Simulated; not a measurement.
# CuSb2Ti, r2SCAN: a self-consistent calculation at fixed positions

Program: an electronic-structure code (development build), plane waves with its own PAW datasets. The cell is a known structure type with other elements put in, then strained and with its atoms displaced. It was generated, and needn't be a real material.

## Input

Lengths are in Å, energies in eV and positions fractional. Keys for the starting density, mixing and convergence are left out.

```yaml
crystal:
  lattice:
    - [-0.089423, 2.975691, 3.035256]
    - [2.993173, -0.026636, 2.972468]
    - [3.046361, 2.966092, -0.079824]
  atoms:
    - { symbol: Cu, position: [0.454677, 0.536279, 0.50676] }
    - { symbol: Sb, position: [0.724011, 0.732939, 0.780137] }
    - { symbol: Sb, position: [0.021787, 0.994645, 0.006104] }
    - { symbol: Ti, position: [0.274019, 0.213925, 0.263975] }
kpoints:
  mp_grid: { grid: [5, 5, 5], shift: [0.5, 0.5, 0.5] }
magnetization:
  spin_polarized: false
scf:
  occupations: { method: fermi_dirac }
  lower_state_search: "off"
hamiltonian:
  pseudopotentials: { kind: paw }
  xc: r2scan
basis:
  ecutwfc: 500
```

## Result

- Free energy: -22127.3777 eV per cell, -5531.8444 eV per atom (its zero depends on the PAW datasets)
- Energy extrapolated to zero smearing: -22127.3292 eV per cell
- Valence electrons: 61
- k-points at the start of the run: 63
- Spin: not polarised

Electrons near each atom are the smooth valence density's integral over a sphere (radii in Å: Cu 1.40, Sb 1.40, Ti 1.40). The spheres may overlap, only waves up to 11 Å⁻¹ are summed, and the values aren't ionic charges.

| Atom | Electrons |
|---|---|
| Cu 1 | 19.21 |
| Sb 2 | 13.81 |
| Sb 3 | 13.98 |
| Ti 4 | 11.58 |

Long-wave Fourier components of the smooth valence density, as its integral over the cell times exp(-iG·r), in electrons:

| h k l | d, Å | Re | Im |
|---|---|---|---|
| 1 0 0 | 3.559 | -7.87 | -4.09 |
| 0 0 1 | 3.545 | -4.32 | 1.84 |
| 0 1 0 | 3.465 | -4.29 | 5.68 |
| 1 1 1 | 3.424 | -4.72 | -3.26 |
| 0 1 1 | 3.062 | 6.82 | -4.32 |
| 1 1 0 | 3.041 | 7.54 | -3.08 |
| 1 0 1 | 2.984 | 6.90 | 3.95 |
| 1 0 -1 | 2.210 | 29.8 | 5.20 |
| 1 -1 0 | 2.150 | 28.1 | 3.22 |
| 0 1 -1 | 2.136 | 29.1 | 1.71 |
| 1 1 2 | 2.124 | 29.5 | -2.66 |
| 2 1 1 | 2.123 | 28.7 | 2.44 |
| 1 2 1 | 2.109 | 28.9 | -0.93 |
| 1 -1 -1 | 1.870 | -1.26 | -7.36 |

This state isn't known to be the ground state.
